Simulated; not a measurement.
# O6EuTa2, PBE +U: a self-consistent calculation at fixed positions

Program: an electronic-structure code (development build), plane waves with its own PAW datasets. The cell is strained, with displaced atoms. It was generated, and needn't be a real material.

## Input

Lengths are in Å, energies in eV and positions fractional. Keys for the starting density, mixing and convergence are left out.

```yaml
crystal:
  lattice:
    - [3.89408, -0.010996, 0.016148]
    - [-0.010996, 3.870032, 0.012778]
    - [0.032469, 0.025694, 7.862414]
  atoms:
    - { symbol: O, position: [0.002517, 0.494708, 0.212905] }
    - { symbol: O, position: [0.006757, 0.486899, 0.787456] }
    - { symbol: O, position: [0.474103, 0.524009, 0.495212] }
    - { symbol: O, position: [0.503886, 0.491778, 0.992058] }
    - { symbol: Eu, position: [0.000867, 0.99363, 0.993394], spin: 7.0 }
    - { symbol: O, position: [0.500903, 0.003604, 0.229787] }
    - { symbol: O, position: [0.51406, 0.990157, 0.780792] }
    - { symbol: Ta, position: [0.485666, 0.511825, 0.249764] }
    - { symbol: Ta, position: [0.488913, 0.507895, 0.739041] }
kpoints:
  mp_grid: { grid: [5, 5, 3], shift: [0.5, 0.0, 0.5] }
magnetization:
  spin_polarized: true
scf:
  occupations: { method: fermi_dirac, width: 0.023 }
hamiltonian:
  pseudopotentials: { kind: paw }
  xc: pbe
  hubbard:
    projectors: all-electron-ortho-atomic
    sites: [{ species: Eu, l: f, u_eff: 2.07 }]
    double_counting: amf
total_charge: 1
basis:
  ecutwfc: 420
```

## Result

- Free energy: -32058.7658 eV per cell, -3562.0851 eV per atom (its zero depends on the PAW datasets)
- Energy extrapolated to zero smearing: -32058.7658 eV per cell
- Valence electrons: 78
- k-points at the start of the run: 38
- Spin: collinear
- Total spin moment of the cell: about 6.0 μB

Electrons near each atom are the smooth valence density's integral over a sphere (radii in Å: O 0.95, Eu 1.40, Ta 1.40). The spheres may overlap, only waves up to 11 Å⁻¹ are summed, and the values aren't ionic charges. The spin moments are the program's own, from other spheres that don't overlap.

| Atom | Electrons | Spin moment, μB |
|---|---|---|
| O 1 | 5.81 | -0.01 |
| O 2 | 5.81 | -0.01 |
| O 3 | 5.76 | -0.01 |
| O 4 | 5.81 | 0.00 |
| Eu 5 | 14.49 | 5.93 |
| O 6 | 5.81 | -0.01 |
| O 7 | 5.82 | -0.01 |
| Ta 8 | 12.01 | 0.00 |
| Ta 9 | 11.98 | 0.00 |

Eigenvalues of the Hubbard occupation matrices (spin up; spin down):

- Eu 5 4f: 0.10 1.00 1.00 1.00 1.00 1.00 1.00; 0.01 0.01 0.01 0.01 0.02 0.02 0.04

Long-wave Fourier components of the smooth valence density, as its integral over the cell times exp(-iG·r), in electrons:

| h k l | d, Å | Re | Im |
|---|---|---|---|
| 0 0 1 | 7.862 | 18.9 | 0.63 |
| 0 0 2 | 3.931 | -13.2 | 1.33 |
| 1 0 0 | 3.894 | -14.8 | -1.91 |
| 0 1 0 | 3.870 | -14.8 | 1.60 |
| 1 0 1 | 3.501 | 11.4 | 1.32 |
| 0 1 1 | 3.481 | 10.3 | -0.37 |
| 1 0 -1 | 3.478 | 12.2 | 0.49 |
| 0 1 -1 | 3.463 | 10.3 | -0.96 |
| 1 0 2 | 2.778 | 12.3 | 0.54 |
| 0 1 2 | 2.767 | 11.4 | 1.72 |
| 1 0 -2 | 2.755 | 12.4 | -0.19 |
| 1 -1 0 | 2.753 | 11.6 | 3.59 |
| 0 1 -2 | 2.749 | 11.3 | -1.08 |
| 1 1 0 | 2.737 | 11.7 | 0.67 |

This state isn't known to be the ground state.
